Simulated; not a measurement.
# Mg2W2O8, a composed functional: a self-consistent calculation at fixed positions

Program: an electronic-structure code (development build), plane waves with its own PAW datasets. The cell is strained, with displaced atoms. It was generated, and needn't be a real material.

## Input

Lengths are in Å, energies in eV and positions fractional. Keys for the starting density, mixing and convergence are left out.

```yaml
crystal:
  lattice:
    - [4.740814, -0.075247, 0.013098]
    - [-0.091088, 5.539784, -0.107103]
    - [-0.06714, -0.091742, 4.954087]
  atoms:
    - { symbol: Mg, position: [0.501928, 0.669404, 0.269812] }
    - { symbol: Mg, position: [0.517929, 0.311178, 0.77944] }
    - { symbol: W, position: [0.980348, 0.177046, 0.251957] }
    - { symbol: W, position: [0.996828, 0.841813, 0.766289] }
    - { symbol: O, position: [0.26772, 0.061453, 0.934359] }
    - { symbol: O, position: [0.772259, 0.114301, 0.559633] }
    - { symbol: O, position: [0.760794, 0.929332, 0.055453] }
    - { symbol: O, position: [0.260294, 0.914542, 0.438253] }
    - { symbol: O, position: [0.250146, 0.386286, 0.39254] }
    - { symbol: O, position: [0.776419, 0.421834, 0.07443] }
    - { symbol: O, position: [0.744787, 0.593565, 0.605973] }
    - { symbol: O, position: [0.214129, 0.609193, 0.908566] }
kpoints:
  mp_grid: { grid: [4, 3, 4], shift: [0.5, 0.0, 0.0] }
magnetization:
  spin_polarized: false
scf:
  occupations: { method: fermi_dirac }
  lower_state_search: "off"
hamiltonian:
  pseudopotentials: { kind: paw }
  xc: { exchange: rpbe, correlation: pbe }
basis:
  ecutwfc: 420
```

## Result

- Free energy: -29208.0540 eV per cell, -2434.0045 eV per atom (its zero depends on the PAW datasets)
- Energy extrapolated to zero smearing: -29208.0540 eV per cell
- Valence electrons: 96
- k-points at the start of the run: 24
- Spin: not polarised

Electrons near each atom are the smooth valence density's integral over a sphere (radii in Å: Mg 1.40, W 1.40, O 0.95). The spheres may overlap, only waves up to 11 Å⁻¹ are summed, and the values aren't ionic charges.

| Atom | Electrons |
|---|---|
| Mg 1 | 9.51 |
| Mg 2 | 9.69 |
| W 3 | 13.30 |
| W 4 | 13.31 |
| O 5 | 5.80 |
| O 6 | 5.83 |
| O 7 | 5.89 |
| O 8 | 5.71 |
| O 9 | 5.78 |
| O 10 | 5.75 |
| O 11 | 5.74 |
| O 12 | 5.74 |

Long-wave Fourier components of the smooth valence density, as its integral over the cell times exp(-iG·r), in electrons:

| h k l | d, Å | Re | Im |
|---|---|---|---|
| 0 1 0 | 5.535 | 4.41 | -1.23 |
| 0 0 1 | 4.952 | 2.25 | 0.60 |
| 1 0 0 | 4.739 | 5.81 | 2.44 |
| 0 1 -1 | 3.762 | 4.77 | -0.92 |
| 1 -1 0 | 3.659 | 10.8 | -1.47 |
| 0 1 1 | 3.623 | -3.63 | 1.96 |
| 1 1 0 | 3.543 | 15.9 | -1.67 |
| 1 0 -1 | 3.444 | 2.80 | 0.27 |
| 1 0 1 | 3.404 | 0.28 | 0.88 |
| 1 -1 1 | 2.966 | 25.0 | -4.79 |
| 1 1 -1 | 2.927 | 22.1 | 3.06 |
| 1 -1 -1 | 2.921 | -28.1 | -2.59 |
| 1 1 1 | 2.837 | -23.2 | 4.50 |
| 0 2 0 | 2.767 | -1.38 | -0.77 |

This state isn't known to be the ground state.
